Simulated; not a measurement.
# Ca4In2, r2SCAN: a self-consistent calculation at fixed positions

Program: an electronic-structure code (development build), plane waves with its own PAW datasets. The cell is a known structure type with other elements put in, at an estimated volume. It was generated, and needn't be a real material.

## Input

Lengths are in Å, energies in eV and positions fractional. Keys for the starting density, mixing and convergence are left out.

```yaml
crystal:
  lattice:
    - [5.296862, 0.0, 0.0]
    - [-2.648431, 4.587221, 0.0]
    - [0.0, 0.0, 6.697523]
  atoms:
    - { symbol: Ca, position: [0.3333, 0.6667, 0.75] }
    - { symbol: Ca, position: [0.6666, 0.3333, 0.25] }
    - { symbol: In, position: [0.3333, 0.6667, 0.25] }
    - { symbol: In, position: [0.6666, 0.3333, 0.75] }
    - { symbol: Ca, position: [0.0, 0.0, 0.0] }
    - { symbol: Ca, position: [0.0, 0.0, 0.5] }
kpoints:
  mp_grid: { grid: [4, 4, 3], shift: [0.0, 0.0, 0.5] }
magnetization:
  spin_polarized: false
scf:
  occupations: { method: fermi_dirac, width: 0.0207 }
  lower_state_search: "off"
hamiltonian:
  pseudopotentials: { kind: paw }
  xc: r2scan
basis:
  ecutwfc: 500
```

## Result

- Free energy: -18512.4478 eV per cell, -3085.4080 eV per atom (its zero depends on the PAW datasets)
- Energy extrapolated to zero smearing: -18512.4382 eV per cell
- Valence electrons: 66
- k-points at the start of the run: 14
- Spin: not polarised

Electrons near each atom are the smooth valence density's integral over a sphere (radii in Å: Ca 1.40, In 1.40). The spheres may overlap, only waves up to 11 Å⁻¹ are summed, and the values aren't ionic charges.

| Atom | Electrons |
|---|---|
| Ca 1 | 8.50 |
| Ca 2 | 8.50 |
| In 3 | 11.60 |
| In 4 | 11.60 |
| Ca 5 | 8.44 |
| Ca 6 | 8.44 |

Long-wave Fourier components of the smooth valence density, as its integral over the cell times exp(-iG·r), in electrons:

| h k l | d, Å | Re | Im |
|---|---|---|---|
| 0 1 0 | 4.587 | -2.78 | 0.00 |
| 1 0 0 | 4.587 | -2.79 | -0.01 |
| 1 -1 0 | 4.587 | -2.79 | -0.01 |
| 0 1 1 | 3.785 | 4.34 | 0.00 |
| 0 1 -1 | 3.785 | -4.34 | 0.00 |
| 1 0 1 | 3.785 | -4.34 | 0.00 |
| 1 0 -1 | 3.785 | 4.34 | 0.00 |
| 1 -1 1 | 3.785 | 4.34 | 0.00 |
| 1 -1 -1 | 3.785 | -4.34 | 0.00 |
| 0 0 2 | 3.349 | -16.8 | 0.00 |
| 0 1 2 | 2.705 | 22.1 | 0.00 |
| 0 1 -2 | 2.705 | 22.1 | 0.00 |
| 1 0 2 | 2.705 | 22.1 | 0.00 |
| 1 0 -2 | 2.705 | 22.1 | 0.00 |

This state isn't known to be the ground state.
